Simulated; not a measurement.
# Ni4Cd4Tl4, PBE: a self-consistent calculation at fixed positions

Program: an electronic-structure code (development build), plane waves with its own PAW datasets. The cell is a known structure type with other elements put in, then strained and with its atoms displaced. It was generated, and needn't be a real material.

## Input

Lengths are in Å, energies in eV and positions fractional. Keys for the starting density, mixing and convergence are left out.

```yaml
crystal:
  lattice:
    - [7.144099, -0.087619, -0.124882]
    - [-0.051848, 4.311431, -0.11329]
    - [-0.149488, -0.229176, 9.039185]
  atoms:
    - { symbol: Ni, position: [0.029627, 0.252109, 0.671645] }
    - { symbol: Ni, position: [0.459126, 0.781602, 0.196743] }
    - { symbol: Ni, position: [0.579465, 0.266432, 0.813455] }
    - { symbol: Ni, position: [0.950328, 0.748772, 0.324637] }
    - { symbol: Cd, position: [0.146449, 0.266327, 0.063896] }
    - { symbol: Cd, position: [0.352954, 0.753915, 0.551298] }
    - { symbol: Cd, position: [0.639406, 0.251276, 0.450089] }
    - { symbol: Cd, position: [0.86441, 0.736609, 0.944406] }
    - { symbol: Tl, position: [0.255772, 0.247704, 0.361819] }
    - { symbol: Tl, position: [0.255798, 0.761398, 0.87014] }
    - { symbol: Tl, position: [0.755756, 0.244504, 0.121478] }
    - { symbol: Tl, position: [0.750914, 0.742131, 0.618146] }
kpoints:
  mp_grid: { grid: [3, 4, 2], shift: [0.5, 0.0, 0.5] }
magnetization:
  spin_polarized: false
scf:
  occupations: { method: fermi_dirac }
  lower_state_search: "off"
hamiltonian:
  pseudopotentials: { kind: paw }
  xc: pbe
basis:
  ecutwfc: 420
```

## Result

- Free energy: -102145.3505 eV per cell, -8512.1125 eV per atom (its zero depends on the PAW datasets)
- Energy extrapolated to zero smearing: -102145.1850 eV per cell
- Valence electrons: 204
- k-points at the start of the run: 12
- Spin: not polarised

Electrons near each atom are the smooth valence density's integral over a sphere (radii in Å: Ni 1.38, Cd 1.40, Tl 1.40). The spheres may overlap, only waves up to 11 Å⁻¹ are summed, and the values aren't ionic charges.

| Atom | Electrons |
|---|---|
| Ni 1 | 17.01 |
| Ni 2 | 17.04 |
| Ni 3 | 17.03 |
| Ni 4 | 17.02 |
| Cd 5 | 18.74 |
| Cd 6 | 18.72 |
| Cd 7 | 18.78 |
| Cd 8 | 18.74 |
| Tl 9 | 11.38 |
| Tl 10 | 11.31 |
| Tl 11 | 11.35 |
| Tl 12 | 11.38 |

Long-wave Fourier components of the smooth valence density, as its integral over the cell times exp(-iG·r), in electrons:

| h k l | d, Å | Re | Im |
|---|---|---|---|
| 0 0 1 | 9.026 | -4.07 | -1.95 |
| 1 0 0 | 7.139 | 1.56 | 4.57 |
| 1 0 -1 | 5.697 | 21.7 | -1.42 |
| 1 0 1 | 5.506 | 10.3 | 2.00 |
| 0 0 2 | 4.513 | 8.27 | -0.51 |
| 0 1 0 | 4.306 | -0.94 | -0.23 |
| 0 1 -1 | 3.968 | -10.0 | 2.74 |
| 1 0 -2 | 3.876 | 12.8 | 2.56 |
| 0 1 1 | 3.810 | 7.41 | -5.52 |
| 1 0 2 | 3.756 | -7.22 | -2.62 |
| 1 -1 0 | 3.730 | -7.59 | -2.00 |
| 1 1 0 | 3.646 | 0.08 | -2.88 |
| 2 0 0 | 3.570 | 1.06 | 0.07 |
| 1 -1 1 | 3.480 | 14.0 | -3.22 |

This state isn't known to be the ground state.
